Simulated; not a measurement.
# P2Cs2H4O7, a composed functional: a self-consistent calculation at fixed positions

Program: an electronic-structure code (development build), plane waves with its own PAW datasets. The cell is a crystal's, with a point defect. It was generated, and needn't be a real material.

## Input

Lengths are in Å, energies in eV and positions fractional. Keys for the starting density, mixing and convergence are left out.

```yaml
crystal:
  lattice:
    - [6.180047, 0.015447, 4.546857]
    - [0.016328, 6.179372, -0.001068]
    - [-1.581319, -0.004949, 4.541119]
  atoms:
    - { symbol: P, position: [0.248208, 0.749558, 0.283853] }
    - { symbol: P, position: [0.757692, 0.247828, 0.708126] }
    - { symbol: Cs, position: [0.257294, 0.244596, 0.786602] }
    - { symbol: Cs, position: [0.738388, 0.746577, 0.207054] }
    - { symbol: H, position: [0.411016, 0.752708, 0.795272] }
    - { symbol: H, position: [0.586609, 0.248975, 0.208488] }
    - { symbol: O, position: [0.397883, 0.747853, 7.1e-05] }
    - { symbol: O, position: [0.601805, 0.251871, 0.999192] }
    - { symbol: O, position: [0.335311, 0.748859, 0.523614] }
    - { symbol: O, position: [0.661455, 0.252941, 0.484822] }
    - { symbol: H, position: [0.997408, 0.503239, 0.501594] }
    - { symbol: H, position: [0.000444, 0.000741, 0.50821] }
    - { symbol: O, position: [0.134528, 0.547216, 0.285681] }
    - { symbol: O, position: [0.872678, 0.051891, 0.703162] }
    - { symbol: O, position: [0.869172, 0.444283, 0.718495] }
kpoints:
  mp_grid: { grid: [3, 3, 4], shift: [0.0, 0.0, 0.0] }
magnetization:
  spin_polarized: false
scf:
  occupations: { method: fermi_dirac }
  lower_state_search: "off"
hamiltonian:
  pseudopotentials: { kind: paw }
  xc: { exchange: r2scan, correlation: pbe }
total_charge: -1
basis:
  ecutwfc: 500
```

## Result

- Free energy: -16931.1630 eV per cell, -1128.7442 eV per atom (its zero depends on the PAW datasets)
- Energy extrapolated to zero smearing: -16931.1065 eV per cell
- Valence electrons: 75
- k-points at the start of the run: 19
- Spin: not polarised

Electrons near each atom are the smooth valence density's integral over a sphere (radii in Å: P 1.39, Cs 1.40, H 0.66, O 0.95). The spheres may overlap, only waves up to 11 Å⁻¹ are summed, and the values aren't ionic charges.

| Atom | Electrons |
|---|---|
| P 1 | 8.98 |
| P 2 | 10.61 |
| Cs 3 | 6.75 |
| Cs 4 | 6.75 |
| H 5 | 1.06 |
| H 6 | 1.01 |
| O 7 | 6.18 |
| O 8 | 6.13 |
| O 9 | 6.00 |
| O 10 | 6.02 |
| H 11 | 0.70 |
| H 12 | 0.66 |
| O 13 | 6.00 |
| O 14 | 6.06 |
| O 15 | 6.05 |

Long-wave Fourier components of the smooth valence density, as its integral over the cell times exp(-iG·r), in electrons:

| h k l | d, Å | Re | Im |
|---|---|---|---|
| 1 0 0 | 7.332 | -3.69 | 3.77 |
| 0 1 0 | 6.179 | -5.35 | -2.01 |
| 1 1 0 | 4.736 | 12.4 | 1.79 |
| 1 -1 0 | 4.714 | -18.3 | 4.91 |
| 0 0 1 | 4.595 | -3.67 | 5.20 |
| 1 0 1 | 4.542 | -12.7 | 2.77 |
| 0 1 -1 | 3.693 | -14.4 | -3.95 |
| 0 1 1 | 3.681 | 15.4 | 5.36 |
| 2 0 0 | 3.666 | -13.9 | 4.65 |
| 1 -1 1 | 3.660 | 5.80 | 0.48 |
| 1 1 1 | 3.659 | 1.81 | 3.44 |
| 1 0 -1 | 3.461 | -1.24 | -3.89 |
| 2 0 1 | 3.395 | -11.8 | -1.17 |
| 2 1 0 | 3.159 | -12.0 | 4.07 |

This state isn't known to be the ground state.
